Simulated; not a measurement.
# La2PdO4, PBE with spin-orbit coupling: a self-consistent calculation at fixed positions

Program: an electronic-structure code (development build), plane waves with its own PAW datasets. The cell matches entry 1000483 of the Crystallography Open Database, at 1.004 times its volume per atom.

## Input

Lengths are in Å, energies in eV and positions fractional. Keys for the starting density, mixing and convergence are left out.

```yaml
crystal:
  lattice:
    - [-2.02982898, 2.02982898, 6.31724826]
    - [2.02982898, -2.02982898, 6.31724826]
    - [2.02982898, 2.02982898, -6.31724826]
  atoms:
    - { symbol: La, position: [0.351, 0.351, 0.0] }
    - { symbol: La, position: [0.649, 0.649, 0.0] }
    - { symbol: Pd, position: [0.0, 0.0, 0.0], spin: 1, spin_axis: [0.29253, 0.29253, -0.91041] }
    - { symbol: O, position: [0.5, 0.0, 0.5] }
    - { symbol: O, position: [0.0, 0.5, 0.5] }
    - { symbol: O, position: [0.75, 0.25, 0.5] }
    - { symbol: O, position: [0.25, 0.75, 0.5] }
kpoints:
  mp_grid: { grid: [5, 5, 6], shift: [0.0, 0.0, 0.0] }
magnetization:
  noncollinear: true
  spin_orbit: true
scf:
  occupations: { method: fermi_dirac, width: 0.0352 }
hamiltonian:
  pseudopotentials: { kind: paw_fr }
  xc: pbe
basis:
  ecutwfc: 420
```

## Result

- Free energy: -21763.5072 eV per cell, -3109.0725 eV per atom (its zero depends on the PAW datasets)
- Energy extrapolated to zero smearing: -21763.4997 eV per cell
- Valence electrons: 64
- k-points at the start of the run: 48
- Spin: spinor wavefunctions, with every site's spin moment under 0.01 μB

Electrons near each atom are the smooth valence density's integral over a sphere (radii in Å: La 1.40, Pd 1.40, O 0.95). The spheres may overlap, only waves up to 11 Å⁻¹ are summed, and the values aren't ionic charges.

| Atom | Electrons |
|---|---|
| La 1 | 8.27 |
| La 2 | 8.27 |
| Pd 3 | 17.55 |
| O 4 | 5.66 |
| O 5 | 5.66 |
| O 6 | 5.69 |
| O 7 | 5.69 |

Long-wave Fourier components of the smooth valence density, as its integral over the cell times exp(-iG·r), in electrons:

| h k l | d, Å | Re | Im |
|---|---|---|---|
| 1 1 -1 | 6.317 | 10.9 | 0.00 |
| 0 1 0 | 3.865 | 6.71 | 0.00 |
| 0 1 -1 | 3.865 | 6.71 | 0.00 |
| 1 0 0 | 3.865 | 6.71 | 0.00 |
| 1 0 -1 | 3.865 | 6.71 | 0.00 |
| 2 2 -2 | 3.159 | 23.3 | 0.00 |
| 1 2 -1 | 2.923 | 18.6 | 0.00 |
| 1 2 -2 | 2.923 | 18.6 | 0.00 |
| 2 1 -2 | 2.923 | 18.6 | 0.00 |
| 2 1 -1 | 2.923 | 18.6 | 0.00 |
| 0 0 1 | 2.871 | 1.11 | 0.00 |
| 1 -1 0 | 2.871 | 1.11 | 0.00 |
| 0 2 -1 | 2.613 | 8.60 | 0.00 |
| 1 1 0 | 2.613 | 8.60 | 0.00 |

This state isn't known to be the ground state.
